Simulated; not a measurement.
# FeTe4Ho2, PBE: a self-consistent calculation at fixed positions

Program: an electronic-structure code (development build), plane waves with its own PAW datasets. The cell is a crystal's, with a point defect. It was generated, and needn't be a real material.

## Input

Lengths are in Å, energies in eV and positions fractional. Keys for the starting density, mixing and convergence are left out.

```yaml
crystal:
  lattice:
    - [3.103772, 2.866402, -0.04345]
    - [3.022069, -2.785192, -0.021072]
    - [0.118021, 0.040685, -10.045107]
  atoms:
    - { symbol: Fe, position: [0.722061, 0.773411, 0.495565], spin: 4.0 }
    - { symbol: Te, position: [0.230799, 0.253711, 0.986545], spin: 0.0 }
    - { symbol: Te, position: [0.724908, 0.728564, 0.004071], spin: 0.0 }
    - { symbol: Ho, position: [0.262535, 0.761227, 0.761163], spin: 4.0 }
    - { symbol: Ho, position: [0.752746, 0.248772, 0.239375], spin: 4.0 }
    - { symbol: Te, position: [0.257373, 0.749591, 0.338519], spin: 0.0 }
    - { symbol: Te, position: [0.72204, 0.254268, 0.664592], spin: 0.0 }
kpoints:
  mp_grid: { grid: [4, 5, 2], shift: [0.0, 0.0, 0.5] }
magnetization:
  spin_polarized: true
scf:
  occupations: { method: fermi_dirac, width: 0.0265 }
hamiltonian:
  pseudopotentials: { kind: paw }
  xc: pbe
basis:
  ecutwfc: 420
```

## Result

- Free energy: -55043.2972 eV per cell, -7863.3282 eV per atom (its zero depends on the PAW datasets)
- Energy extrapolated to zero smearing: -55043.2881 eV per cell
- Valence electrons: 122
- k-points at the start of the run: 20
- Spin: collinear
- Total spin moment of the cell: about 9.6 μB

Electrons near each atom are the smooth valence density's integral over a sphere (radii in Å: Fe 1.40, Te 1.40, Ho 1.40). The spheres may overlap, only waves up to 11 Å⁻¹ are summed, and the values aren't ionic charges. The spin moments are the program's own, from other spheres that don't overlap.

| Atom | Electrons | Spin moment, μB |
|---|---|---|
| Fe 1 | 15.44 | 2.61 |
| Te 2 | 14.29 | 0.00 |
| Te 3 | 14.28 | 0.01 |
| Ho 4 | 18.99 | 3.42 |
| Ho 5 | 18.95 | 3.41 |
| Te 6 | 14.30 | 0.03 |
| Te 7 | 14.30 | 0.03 |

Long-wave Fourier components of the smooth valence density, as its integral over the cell times exp(-iG·r), in electrons:

| h k l | d, Å | Re | Im |
|---|---|---|---|
| 0 0 1 | 10.043 | 1.68 | 0.61 |
| 0 0 2 | 5.021 | -6.89 | 2.66 |
| 1 0 0 | 4.210 | -6.42 | 12.8 |
| 0 1 0 | 4.096 | 1.02 | 12.8 |
| 1 0 1 | 3.912 | 16.7 | -15.1 |
| 1 0 -1 | 3.854 | -10.5 | -9.91 |
| 0 1 1 | 3.805 | -13.6 | -12.1 |
| 0 1 -1 | 3.781 | 6.78 | -13.5 |
| 0 0 3 | 3.348 | 22.6 | 0.19 |
| 1 0 2 | 3.260 | 22.7 | 12.6 |
| 1 0 -2 | 3.194 | -23.3 | 10.3 |
| 0 1 2 | 3.189 | -20.7 | 12.6 |
| 0 1 -2 | 3.160 | 19.0 | 11.6 |
| 1 1 0 | 3.061 | 16.2 | -5.22 |

This state isn't known to be the ground state. An open f shell has many self-consistent states, and a run often ends in a higher one.
